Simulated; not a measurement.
# YRh3B2, HSE06: a self-consistent calculation at fixed positions

Program: an electronic-structure code (development build), plane waves with its own PAW datasets. The cell is a known structure type with other elements put in, at an estimated volume. It was generated, and needn't be a real material.

## Input

Lengths are in Å, energies in eV and positions fractional. Keys for the starting density, mixing and convergence are left out.

```yaml
crystal:
  lattice:
    - [5.392421, 0.0, 0.0]
    - [-2.69621, 4.669974, 0.0]
    - [0.0, 0.0, 2.960178]
  atoms:
    - { symbol: "Y", position: [0.0, 0.0, 0.0] }
    - { symbol: Rh, position: [0.5, 0.0, 0.5] }
    - { symbol: Rh, position: [0.5, 0.5, 0.5] }
    - { symbol: Rh, position: [0.0, 0.5, 0.5] }
    - { symbol: B, position: [0.3333, 0.6667, 0.0] }
    - { symbol: B, position: [0.6666, 0.3333, 0.0] }
kpoints:
  mp_grid: { grid: [2, 2, 4], shift: [0, 0, 0] }
magnetization:
  spin_polarized: false
scf:
  occupations: { method: fermi_dirac, width: 0.0431 }
hamiltonian:
  pseudopotentials: { kind: paw }
  xc: hse06
basis:
  ecutwfc: 420
```

## Result

The hybrid ran on the mesh above. Its free energy and density were then corrected to a 4×4×6 mesh, by adding the change that a PBE run showed between the two meshes.

- Free energy: -23382.3830 eV per cell, -3897.0638 eV per atom (its zero depends on the PAW datasets)
- Valence electrons: 68
- k-points at the start of the run: 9
- Spin: not polarised

Electrons near each atom are the smooth valence density's integral over a sphere (radii in Å: Y 1.40, Rh 1.40, B 1.15). The spheres may overlap, only waves up to 11 Å⁻¹ are summed, and the values aren't ionic charges.

| Atom | Electrons |
|---|---|
| Y 1 | 8.95 |
| Rh 2 | 16.85 |
| Rh 3 | 16.86 |
| Rh 4 | 16.86 |
| B 5 | 3.20 |
| B 6 | 3.20 |

Long-wave Fourier components of the smooth valence density, as its integral over the cell times exp(-iG·r), in electrons:

| h k l | d, Å | Re | Im |
|---|---|---|---|
| 0 1 0 | 4.670 | -8.35 | 0.00 |
| 1 0 0 | 4.670 | -8.35 | 0.00 |
| 1 -1 0 | 4.670 | -8.35 | 0.00 |
| 0 0 1 | 2.960 | -23.9 | 0.00 |
| 1 1 0 | 2.696 | -3.15 | 0.00 |
| 1 -2 0 | 2.696 | -3.15 | 0.00 |
| 2 -1 0 | 2.696 | -3.15 | 0.00 |
| 0 1 1 | 2.500 | 12.1 | 0.00 |
| 0 1 -1 | 2.500 | 12.1 | 0.00 |
| 1 0 1 | 2.500 | 12.1 | 0.00 |
| 1 0 -1 | 2.500 | 12.1 | 0.00 |
| 1 -1 1 | 2.500 | 12.1 | 0.00 |
| 1 -1 -1 | 2.500 | 12.1 | 0.00 |
| 0 2 0 | 2.335 | 27.5 | 0.00 |

This state isn't known to be the ground state.
